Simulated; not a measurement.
# H3PtNa2, r2SCAN: a self-consistent calculation at fixed positions

Program: an electronic-structure code (development build), plane waves with its own PAW datasets. The cell is a crystal's, with a point defect. It was generated, and needn't be a real material.

## Input

Lengths are in Å, energies in eV and positions fractional. Keys for the starting density, mixing and convergence are left out.

```yaml
crystal:
  lattice:
    - [-2.660418, 2.590629, 3.494598]
    - [2.602871, -2.61851, 3.471607]
    - [2.677863, 2.635956, -3.516206]
  atoms:
    - { symbol: H, position: [0.210328, 0.222261, 0.412269] }
    - { symbol: H, position: [0.192667, 0.791492, 0.002189] }
    - { symbol: H, position: [0.80176, 0.221864, 0.035724] }
    - { symbol: Pt, position: [0.015849, 0.963799, 0.980542] }
    - { symbol: Na, position: [0.688336, 0.225683, 0.460635] }
    - { symbol: Na, position: [0.250053, 0.757351, 0.495908] }
kpoints:
  mp_grid: { grid: [4, 4, 5], shift: [0.0, 0.0, 0.5] }
magnetization:
  spin_polarized: false
scf:
  occupations: { method: gaussian, width: 0.0153 }
  lower_state_search: "off"
hamiltonian:
  pseudopotentials: { kind: paw }
  xc: r2scan
total_charge: 1
basis:
  ecutwfc: 500
```

## Result

- Free energy: -15565.5072 eV per cell, -2594.2512 eV per atom (its zero depends on the PAW datasets)
- Energy extrapolated to zero smearing: -15565.5072 eV per cell
- Valence electrons: 38
- k-points at the start of the run: 42
- Spin: not polarised

Electrons near each atom are the smooth valence density's integral over a sphere (radii in Å: H 0.66, Pt 1.40, Na 1.40). The spheres may overlap, only waves up to 11 Å⁻¹ are summed, and the values aren't ionic charges.

| Atom | Electrons |
|---|---|
| H 1 | 0.64 |
| H 2 | 1.10 |
| H 3 | 0.65 |
| Pt 4 | 17.37 |
| Na 5 | 8.20 |
| Na 6 | 8.17 |

Long-wave Fourier components of the smooth valence density, as its integral over the cell times exp(-iG·r), in electrons:

| h k l | d, Å | Re | Im |
|---|---|---|---|
| 1 0 -1 | 4.242 | 15.4 | -2.03 |
| 0 1 -1 | 4.197 | 14.6 | 2.31 |
| 0 1 0 | 4.174 | 15.4 | 2.24 |
| 1 0 0 | 4.164 | 11.6 | -2.79 |
| 0 0 1 | 3.727 | -0.04 | -1.11 |
| 1 -1 0 | 3.702 | -2.90 | -6.20 |
| 1 1 -1 | 3.483 | 0.66 | -1.42 |
| 1 -1 -1 | 2.640 | 19.8 | -3.97 |
| 1 -1 1 | 2.613 | 19.6 | 0.94 |
| 1 1 -2 | 2.567 | 22.4 | -0.67 |
| 2 0 -1 | 2.544 | 19.5 | -0.11 |
| 0 2 -1 | 2.529 | 20.2 | 2.45 |
| 1 1 0 | 2.523 | 21.2 | 3.66 |
| 1 0 -2 | 2.250 | 7.46 | -2.97 |

This state isn't known to be the ground state.
